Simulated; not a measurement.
# Br4Rb2Ge2Pd, r2SCAN: a self-consistent calculation at fixed positions

Program: an electronic-structure code (development build), plane waves with its own PAW datasets. The cell is a slab in vacuum. It was generated, and needn't be a real material.

## Input

Lengths are in Å, energies in eV and positions fractional. Keys for the starting density, mixing and convergence are left out.

```yaml
crystal:
  lattice:
    - [6.876909, 0.0, 0.0]
    - [2.906987, 6.731001, 0.0]
    - [0.0, 0.0, 13.225439]
  atoms:
    - { symbol: Br, position: [0.05705, 0.672036, 0.131178] }
    - { symbol: Br, position: [0.649007, 0.078407, 0.133917] }
    - { symbol: Br, position: [0.442954, 0.921419, 0.317371] }
    - { symbol: Br, position: [0.866419, 0.507992, 0.314859] }
    - { symbol: Rb, position: [0.384272, 0.450459, 0.333499] }
    - { symbol: Rb, position: [0.124874, 0.155942, 0.112102] }
    - { symbol: Ge, position: [0.929786, 0.007768, 0.384312] }
    - { symbol: Ge, position: [0.577425, 0.584564, 0.067148] }
    - { symbol: Pd, position: [0.755306, 0.800244, 0.224692] }
kpoints:
  mp_grid: { grid: [3, 3, 1], shift: [0.5, 0.0, 0.0] }
magnetization:
  spin_polarized: false
scf:
  occupations: { method: fermi_dirac }
  lower_state_search: "off"
hamiltonian:
  pseudopotentials: { kind: paw }
  xc: r2scan
basis:
  ecutwfc: 500
```

## Result

- Free energy: -33319.8250 eV per cell, -3702.2028 eV per atom (its zero depends on the PAW datasets)
- Energy extrapolated to zero smearing: -33319.6272 eV per cell
- Valence electrons: 92
- k-points at the start of the run: 5
- Spin: not polarised

Electrons near each atom are the smooth valence density's integral over a sphere (radii in Å: Br 1.40, Rb 1.40, Ge 1.40, Pd 1.40). The spheres may overlap, only waves up to 11 Å⁻¹ are summed, and the values aren't ionic charges.

| Atom | Electrons |
|---|---|
| Br 1 | 6.24 |
| Br 2 | 6.31 |
| Br 3 | 6.20 |
| Br 4 | 6.24 |
| Rb 5 | 7.44 |
| Rb 6 | 7.44 |
| Ge 7 | 12.33 |
| Ge 8 | 12.33 |
| Pd 9 | 17.86 |

Long-wave Fourier components of the smooth valence density, as its integral over the cell times exp(-iG·r), in electrons:

| h k l | d, Å | Re | Im |
|---|---|---|---|
| 0 0 1 | 13.225 | 10.9 | -67.1 |
| 0 1 0 | 6.731 | 5.64 | 18.6 |
| 0 0 2 | 6.613 | -17.2 | -5.89 |
| 1 0 0 | 6.313 | 0.94 | 22.5 |
| 0 1 1 | 5.999 | 5.57 | -0.97 |
| 0 1 -1 | 5.999 | -26.0 | 12.2 |
| 1 1 0 | 5.923 | -3.98 | 1.70 |
| 1 0 1 | 5.697 | 8.23 | 1.03 |
| 1 0 -1 | 5.697 | -27.9 | 5.39 |
| 1 1 1 | 5.406 | -0.04 | 0.57 |
| 1 1 -1 | 5.406 | -11.0 | -19.4 |
| 0 1 2 | 4.717 | 0.04 | -4.47 |
| 0 1 -2 | 4.717 | -11.9 | -17.8 |
| 1 0 2 | 4.566 | 1.47 | -3.03 |

This state isn't known to be the ground state.
